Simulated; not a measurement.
# Mg3Tl3Ce3, a composed functional: a self-consistent calculation at fixed positions

Program: an electronic-structure code (development build), plane waves with its own PAW datasets. The cell matches entry 7222793 of the Crystallography Open Database, at 0.994 times its volume per atom.

## Input

Lengths are in Å, energies in eV and positions fractional. Keys for the starting density, mixing and convergence are left out.

```yaml
crystal:
  lattice:
    - [3.862555, 6.690139, 0.0]
    - [-3.862555, 6.690139, 0.0]
    - [0.0, 0.0, 4.727775]
  atoms:
    - { symbol: Mg, position: [0.7561, 0.2439, 0.5] }
    - { symbol: Mg, position: [0.2439, 0.0, 0.5] }
    - { symbol: Mg, position: [0.0, 0.7561, 0.5] }
    - { symbol: Tl, position: [0.0, 0.0, 0.0] }
    - { symbol: Tl, position: [0.6667, 0.6666, 0.5] }
    - { symbol: Tl, position: [0.3333, 0.3334, 0.5] }
    - { symbol: Ce, position: [0.42431, 0.57569, 0.0] }
    - { symbol: Ce, position: [0.57569, 0.0, 0.0] }
    - { symbol: Ce, position: [0.0, 0.42431, 0.0] }
kpoints:
  mp_grid: { grid: [3, 3, 4], shift: [0.0, 0.0, 0.0] }
magnetization:
  spin_polarized: false
scf:
  occupations: { method: fermi_dirac }
  lower_state_search: standard
hamiltonian:
  pseudopotentials: { kind: paw }
  xc: { exchange: r2scan, correlation: pbe }
basis:
  ecutwfc: 500
```

## Result

- Free energy: -59918.4522 eV per cell, -6657.6058 eV per atom (its zero depends on the PAW datasets)
- Energy extrapolated to zero smearing: -59918.0663 eV per cell
- Valence electrons: 105
- k-points at the start of the run: 12
- Spin: not polarised

Electrons near each atom are the smooth valence density's integral over a sphere (radii in Å: Mg 1.40, Tl 1.40, Ce 1.40). The spheres may overlap, only waves up to 11 Å⁻¹ are summed, and the values aren't ionic charges.

| Atom | Electrons |
|---|---|
| Mg 1 | 8.89 |
| Mg 2 | 8.89 |
| Mg 3 | 8.89 |
| Tl 4 | 11.46 |
| Tl 5 | 11.51 |
| Tl 6 | 11.51 |
| Ce 7 | 9.24 |
| Ce 8 | 9.25 |
| Ce 9 | 9.24 |

Long-wave Fourier components of the smooth valence density, as its integral over the cell times exp(-iG·r), in electrons:

| h k l | d, Å | Re | Im |
|---|---|---|---|
| 0 1 0 | 6.690 | 2.25 | 0.00 |
| 1 0 0 | 6.690 | 2.26 | 0.00 |
| 1 1 0 | 6.690 | 2.26 | 0.00 |
| 0 0 1 | 4.728 | -11.8 | 0.00 |
| 1 2 0 | 3.863 | 11.5 | -3.98 |
| 1 -1 0 | 3.863 | 11.5 | -3.98 |
| 2 1 0 | 3.863 | 11.5 | 3.98 |
| 0 1 1 | 3.861 | 4.09 | 0.00 |
| 0 1 -1 | 3.861 | 4.09 | 0.00 |
| 1 0 1 | 3.861 | 4.09 | 0.00 |
| 1 0 -1 | 3.861 | 4.09 | 0.00 |
| 1 1 1 | 3.861 | 4.09 | 0.00 |
| 1 1 -1 | 3.861 | 4.09 | 0.00 |
| 0 2 0 | 3.345 | 4.01 | 0.00 |

This state isn't known to be the ground state.
